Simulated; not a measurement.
# Sr2Co2Cl6, HSE06: a self-consistent calculation at fixed positions

Program: an electronic-structure code (development build), plane waves with its own PAW datasets. The cell is a known structure type with other elements put in, at an estimated volume. It was generated, and needn't be a real material.

## Input

Lengths are in Å, energies in eV and positions fractional. Keys for the starting density, mixing and convergence are left out.

```yaml
crystal:
  lattice:
    - [6.761137, 0.0, 0.0]
    - [-3.380568, 5.855321, 0.0]
    - [0.0, 0.0, 5.32269]
  atoms:
    - { symbol: Sr, position: [0.33333, 0.66667, 0.24064] }
    - { symbol: Sr, position: [0.66667, 0.33333, 0.74064] }
    - { symbol: Co, position: [0.0, 0.0, 0.99046] }
    - { symbol: Co, position: [0.0, 0.0, 0.49046] }
    - { symbol: Cl, position: [0.16846, 0.33692, 0.73768] }
    - { symbol: Cl, position: [0.66308, 0.83154, 0.74047] }
    - { symbol: Cl, position: [0.16846, 0.83154, 0.74047] }
    - { symbol: Cl, position: [0.83154, 0.66308, 0.24047] }
    - { symbol: Cl, position: [0.33692, 0.16846, 0.24047] }
    - { symbol: Cl, position: [0.83154, 0.16846, 0.24047] }
kpoints:
  mp_grid: { grid: [2, 2, 2], shift: [0, 0, 0] }
magnetization:
  spin_polarized: false
scf:
  occupations: { method: fermi_dirac }
hamiltonian:
  pseudopotentials: { kind: paw }
  xc: hse06
basis:
  ecutwfc: 420
```

## Result

The hybrid ran on the mesh above. Its free energy and density were then corrected to a 3×3×4 mesh, by adding the change that a PBE run showed between the two meshes.

- Free energy: -23834.4694 eV per cell, -2383.4469 eV per atom (its zero depends on the PAW datasets)
- Valence electrons: 96
- k-points at the start of the run: 6
- Spin: not polarised

Electrons near each atom are the smooth valence density's integral over a sphere (radii in Å: Sr 1.40, Co 1.39, Cl 1.28). The spheres may overlap, only waves up to 11 Å⁻¹ are summed, and the values aren't ionic charges.

| Atom | Electrons |
|---|---|
| Sr 1 | 7.88 |
| Sr 2 | 7.88 |
| Co 3 | 16.77 |
| Co 4 | 16.78 |
| Cl 5 | 6.33 |
| Cl 6 | 6.33 |
| Cl 7 | 6.33 |
| Cl 8 | 6.33 |
| Cl 9 | 6.33 |
| Cl 10 | 6.33 |

Long-wave Fourier components of the smooth valence density, as its integral over the cell times exp(-iG·r), in electrons:

| h k l | d, Å | Re | Im |
|---|---|---|---|
| 0 1 0 | 5.855 | 29.0 | 0.00 |
| 1 0 0 | 5.855 | 29.0 | 0.00 |
| 1 -1 0 | 5.855 | 29.0 | 0.00 |
| 0 0 1 | 5.323 | -0.10 | -0.01 |
| 0 1 1 | 3.939 | 1.81 | 0.17 |
| 0 1 -1 | 3.939 | -1.68 | 0.16 |
| 1 0 1 | 3.939 | -1.80 | -0.02 |
| 1 0 -1 | 3.939 | 1.70 | -0.02 |
| 1 -1 1 | 3.939 | 1.70 | 0.02 |
| 1 -1 -1 | 3.939 | -1.80 | 0.02 |
| 1 1 0 | 3.381 | 28.9 | 0.00 |
| 1 -2 0 | 3.381 | 28.9 | 0.00 |
| 2 -1 0 | 3.381 | 28.9 | 0.00 |
| 0 2 0 | 2.928 | 10.3 | 0.00 |

This state isn't known to be the ground state.
